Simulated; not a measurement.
# Sb2H3, PBE with spin-orbit coupling: a self-consistent calculation at fixed positions

Program: an electronic-structure code (development build), plane waves with its own PAW datasets. The cell is a slab in vacuum. It was generated, and needn't be a real material.

## Input

Lengths are in Å, energies in eV and positions fractional. Keys for the starting density, mixing and convergence are left out.

```yaml
crystal:
  lattice:
    - [3.32698, 0.0, 0.0]
    - [1.649175, -2.912313, 0.0]
    - [0.0, 0.0, 18.617565]
  atoms:
    - { symbol: Sb, position: [0.241143, 0.237674, 0.206084] }
    - { symbol: Sb, position: [0.553051, 0.599904, 0.0412] }
    - { symbol: H, position: [0.556339, 0.606067, 0.269246] }
    - { symbol: H, position: [0.892825, 0.921745, 0.398378] }
    - { symbol: H, position: [0.936436, 0.890931, 0.122184] }
kpoints:
  mp_grid: { grid: [6, 6, 1], shift: [0.5, 0.5, 0.0] }
magnetization:
  noncollinear: true
  spin_orbit: true
scf:
  occupations: { method: fermi_dirac, width: 0.0264 }
hamiltonian:
  pseudopotentials: { kind: paw_fr }
  xc: pbe
basis:
  ecutwfc: 420
```

## Result

- Free energy: -13015.4387 eV per cell, -2603.0877 eV per atom (its zero depends on the PAW datasets)
- Energy extrapolated to zero smearing: -13015.4341 eV per cell
- Valence electrons: 33
- k-points at the start of the run: 18
- Spin: spinor wavefunctions, with every site's spin moment under 0.01 μB

Electrons near each atom are the smooth valence density's integral over a sphere (radii in Å: Sb 1.40, H 0.66). The spheres may overlap, only waves up to 11 Å⁻¹ are summed, and the values aren't ionic charges.

| Atom | Electrons |
|---|---|
| Sb 1 | 12.91 |
| Sb 2 | 12.90 |
| H 3 | 0.55 |
| H 4 | 0.41 |
| H 5 | 0.54 |

Long-wave Fourier components of the smooth valence density, as its integral over the cell times exp(-iG·r), in electrons:

| h k l | d, Å | Re | Im |
|---|---|---|---|
| 0 0 1 | 18.618 | 18.0 | -20.2 |
| 0 0 2 | 9.309 | -0.31 | -14.0 |
| 0 0 3 | 6.206 | -0.28 | -1.09 |
| 0 0 4 | 4.654 | 10.3 | 0.35 |
| 0 0 5 | 3.724 | 12.6 | -11.9 |
| 0 0 6 | 3.103 | -0.04 | -17.4 |
| 0 1 0 | 2.912 | -5.82 | -2.48 |
| 1 0 0 | 2.895 | -7.19 | -4.96 |
| 1 1 0 | 2.883 | -2.75 | -7.58 |
| 0 1 1 | 2.877 | -12.5 | 3.55 |
| 0 1 -1 | 2.877 | -0.37 | 1.54 |
| 1 0 1 | 2.861 | -14.3 | 1.78 |
| 1 0 -1 | 2.861 | -0.60 | -1.30 |
| 1 1 1 | 2.849 | -0.31 | -0.74 |

A later search on this cell and these settings reached a state 114 meV per atom lower, so the state above isn't the ground state.
